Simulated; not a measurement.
# Tb2Ni2, PBEsol with spin-orbit coupling: a self-consistent calculation at fixed positions

Program: an electronic-structure code (development build), plane waves with its own PAW datasets. The cell is a known structure type with other elements put in, at an estimated volume. It was generated, and needn't be a real material.

## Input

Lengths are in Å, energies in eV and positions fractional. Keys for the starting density, mixing and convergence are left out.

```yaml
crystal:
  lattice:
    - [4.67067245, 0.0, 0.0]
    - [0.0, 4.67067245, 0.0]
    - [0.0, 0.0, 3.91894318]
  atoms:
    - { symbol: Tb, position: [0.0, 0.5, 0.5], spin: 6, spin_axis: [0.0, 0.0, 1.0] }
    - { symbol: Tb, position: [0.5, 0.0, 0.5], spin: 6, spin_axis: [0.0, 0.0, 1.0] }
    - { symbol: Ni, position: [0.0, 0.0, 0.0], spin: 2, spin_axis: [0.0, 0.0, 1.0] }
    - { symbol: Ni, position: [0.5, 0.5, 0.0], spin: 2, spin_axis: [0.0, 0.0, 1.0] }
kpoints:
  mp_grid: { grid: [4, 4, 5], shift: [0.5, 0.5, 0.5] }
magnetization:
  noncollinear: true
  spin_orbit: true
scf:
  occupations: { method: fermi_dirac }
hamiltonian:
  pseudopotentials: { kind: paw_fr }
  xc: pbesol
basis:
  ecutwfc: 420
```

## Result

- Free energy: -31307.3462 eV per cell, -7826.8366 eV per atom (its zero depends on the PAW datasets)
- Energy extrapolated to zero smearing: -31307.0973 eV per cell
- Valence electrons: 74
- k-points at the start of the run: 9
- Spin: spinor wavefunctions
- Total spin moment of the cell: about (0.0, 0.0, 11.9) μB

Electrons near each atom are the smooth valence density's integral over a sphere (radii in Å: Tb 1.40, Ni 1.38). The spheres may overlap, only waves up to 11 Å⁻¹ are summed, and the values aren't ionic charges. The spin moments are the program's own, under a smooth weight round each atom that overlaps its neighbours', so an atom can show some of a neighbour's spin and they needn't add up to the total.

| Atom | Electrons | Spin moment (x, y, z), μB |
|---|---|---|
| Tb 1 | 16.75 | 0.00, 0.00, 5.59 |
| Tb 2 | 16.75 | 0.00, 0.00, 5.59 |
| Ni 3 | 17.34 | 0.00, 0.00, 0.06 |
| Ni 4 | 17.34 | 0.00, 0.00, 0.06 |

Long-wave Fourier components of the smooth valence density, as the integral over the cell of the density times exp(-iG·r), in electrons:

| h k l | d, Å | Re | Im |
|---|---|---|---|
| 0 0 1 | 3.919 | 2.95 | 0.00 |
| 1 1 0 | 3.303 | 3.83 | 0.00 |
| 1 -1 0 | 3.303 | 3.83 | 0.00 |
| 1 1 1 | 2.526 | 44.5 | 0.00 |
| 1 1 -1 | 2.526 | 44.5 | 0.00 |
| 1 -1 1 | 2.526 | 44.5 | 0.00 |
| 1 -1 -1 | 2.526 | 44.5 | 0.00 |
| 0 2 0 | 2.335 | 41.8 | 0.00 |
| 2 0 0 | 2.335 | 41.8 | 0.00 |
| 0 2 1 | 2.006 | 5.49 | 0.00 |
| 0 2 -1 | 2.006 | 5.49 | 0.00 |
| 2 0 1 | 2.006 | 5.49 | 0.00 |
| 2 0 -1 | 2.006 | 5.49 | 0.00 |
| 0 0 2 | 1.960 | 35.4 | 0.00 |

This state isn't known to be the ground state. An open f shell has many self-consistent states, and a run often ends in a higher one.
